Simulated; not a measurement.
# Ba2FeWO6, r2SCAN: a self-consistent calculation at fixed positions

Program: an electronic-structure code (development build), plane waves with its own PAW datasets. The cell is a known structure type with other elements put in, at an estimated volume. It was generated, and needn't be a real material.

## Input

Lengths are in Å, energies in eV and positions fractional. Keys for the starting density, mixing and convergence are left out.

```yaml
crystal:
  lattice:
    - [0.0, 4.004544, 4.004544]
    - [4.004544, 0.0, 4.004544]
    - [4.004544, 4.004544, 0.0]
  atoms:
    - { symbol: Ba, position: [0.25, 0.25, 0.25] }
    - { symbol: Ba, position: [0.75, 0.75, 0.75] }
    - { symbol: Fe, position: [0.5, 0.5, 0.5] }
    - { symbol: W, position: [0.0, 0.0, 0.0] }
    - { symbol: O, position: [0.7568, 0.2432, 0.2432] }
    - { symbol: O, position: [0.2432, 0.7568, 0.2432] }
    - { symbol: O, position: [0.2432, 0.7568, 0.7568] }
    - { symbol: O, position: [0.7568, 0.2432, 0.7568] }
    - { symbol: O, position: [0.2432, 0.2432, 0.7568] }
    - { symbol: O, position: [0.7568, 0.7568, 0.2432] }
kpoints:
  mp_grid: { grid: [4, 4, 4], shift: [0.0, 0.0, 0.0] }
magnetization:
  spin_polarized: false
scf:
  occupations: { method: methfessel_paxton, width: 0.0312 }
  lower_state_search: "off"
hamiltonian:
  pseudopotentials: { kind: paw }
  xc: r2scan
basis:
  ecutwfc: 500
```

## Result

- Free energy: -30233.4356 eV per cell, -3023.3436 eV per atom (its zero depends on the PAW datasets)
- Energy extrapolated to zero smearing: -30233.4356 eV per cell
- Valence electrons: 86
- k-points at the start of the run: 8
- Spin: not polarised

Electrons near each atom are the smooth valence density's integral over a sphere (radii in Å: Ba 1.40, Fe 1.40, W 1.40, O 0.95). The spheres may overlap, only waves up to 11 Å⁻¹ are summed, and the values aren't ionic charges.

| Atom | Electrons |
|---|---|
| Ba 1 | 7.41 |
| Ba 2 | 7.41 |
| Fe 3 | 15.86 |
| W 4 | 13.28 |
| O 5 | 5.77 |
| O 6 | 5.77 |
| O 7 | 5.77 |
| O 8 | 5.77 |
| O 9 | 5.77 |
| O 10 | 5.77 |

Long-wave Fourier components of the smooth valence density, as its integral over the cell times exp(-iG·r), in electrons:

| h k l | d, Å | Re | Im |
|---|---|---|---|
| 0 0 1 | 4.624 | -2.07 | 0.00 |
| 0 1 0 | 4.624 | -2.07 | 0.00 |
| 1 0 0 | 4.624 | -2.07 | 0.00 |
| 1 1 1 | 4.624 | -2.07 | 0.00 |
| 0 1 1 | 4.005 | 22.0 | 0.00 |
| 1 0 1 | 4.005 | 22.0 | 0.00 |
| 1 1 0 | 4.005 | 22.0 | 0.00 |
| 0 1 -1 | 2.832 | 15.1 | 0.00 |
| 1 0 -1 | 2.832 | 15.1 | 0.00 |
| 1 1 2 | 2.832 | 15.1 | 0.00 |
| 1 -1 0 | 2.832 | 15.1 | 0.00 |
| 1 2 1 | 2.832 | 15.1 | 0.00 |
| 2 1 1 | 2.832 | 15.1 | 0.00 |
| 1 1 -1 | 2.415 | -4.84 | 0.00 |

This state isn't known to be the ground state.
